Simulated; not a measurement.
# Bi2Fe2I2, a composed functional: a self-consistent calculation at fixed positions

Program: an electronic-structure code (development build), plane waves with its own PAW datasets. The cell is a known structure type with other elements put in, at an estimated volume. It was generated, and needn't be a real material.

## Input

Lengths are in Å, energies in eV and positions fractional. Keys for the starting density, mixing and convergence are left out.

```yaml
crystal:
  lattice:
    - [4.078378, 0.0, 0.0]
    - [0.0, 4.078378, 0.0]
    - [0.0, 0.0, 9.295855]
  atoms:
    - { symbol: Bi, position: [0.0, 0.5, 0.132] }
    - { symbol: Bi, position: [0.5, 0.0, 0.868] }
    - { symbol: Fe, position: [0.0, 0.0, 0.0] }
    - { symbol: Fe, position: [0.5, 0.5, 0.0] }
    - { symbol: I, position: [0.0, 0.5, 0.667] }
    - { symbol: I, position: [0.5, 0.0, 0.333] }
kpoints:
  mp_grid: { grid: [3, 3, 1], shift: [0, 0, 0] }
magnetization:
  spin_polarized: false
scf:
  occupations: { method: fermi_dirac }
hamiltonian:
  pseudopotentials: { kind: paw }
  xc:
    exchange: pbe
    correlation: pbe
    exx: { coeff: 0.416, omega: 0.307 }
basis:
  ecutwfc: 420
```

## Result

The hybrid ran on the mesh above. Its free energy and density were then corrected to a 5×5×2 mesh, by adding the change that a PBE run showed between the two meshes.

- Free energy: -48793.1042 eV per cell, -8132.1840 eV per atom (its zero depends on the PAW datasets)
- Valence electrons: 96
- k-points at the start of the run: 3
- Spin: not polarised

Electrons near each atom are the smooth valence density's integral over a sphere (radii in Å: Bi 1.40, Fe 1.40, I 1.40). The spheres may overlap, only waves up to 11 Å⁻¹ are summed, and the values aren't ionic charges.

| Atom | Electrons |
|---|---|
| Bi 1 | 13.23 |
| Bi 2 | 13.23 |
| Fe 3 | 16.26 |
| Fe 4 | 16.26 |
| I 5 | 15.07 |
| I 6 | 15.07 |

Long-wave Fourier components of the smooth valence density, as its integral over the cell times exp(-iG·r), in electrons:

| h k l | d, Å | Re | Im |
|---|---|---|---|
| 0 0 1 | 9.296 | 33.4 | 0.00 |
| 0 0 2 | 4.648 | 12.3 | 0.00 |
| 0 1 1 | 3.735 | 0.00 | -6.59 |
| 0 1 -1 | 3.735 | 0.00 | 6.59 |
| 1 0 1 | 3.735 | 0.00 | 6.59 |
| 1 0 -1 | 3.735 | 0.00 | -6.59 |
| 0 0 3 | 3.099 | 31.7 | 0.00 |
| 0 1 2 | 3.066 | 0.00 | 33.8 |
| 0 1 -2 | 3.066 | 0.00 | -33.8 |
| 1 0 2 | 3.066 | 0.00 | -33.8 |
| 1 0 -2 | 3.066 | 0.00 | 33.8 |
| 1 1 0 | 2.884 | -12.4 | 0.00 |
| 1 -1 0 | 2.884 | -12.4 | 0.00 |
| 1 1 1 | 2.754 | 21.2 | 0.00 |

This state isn't known to be the ground state.
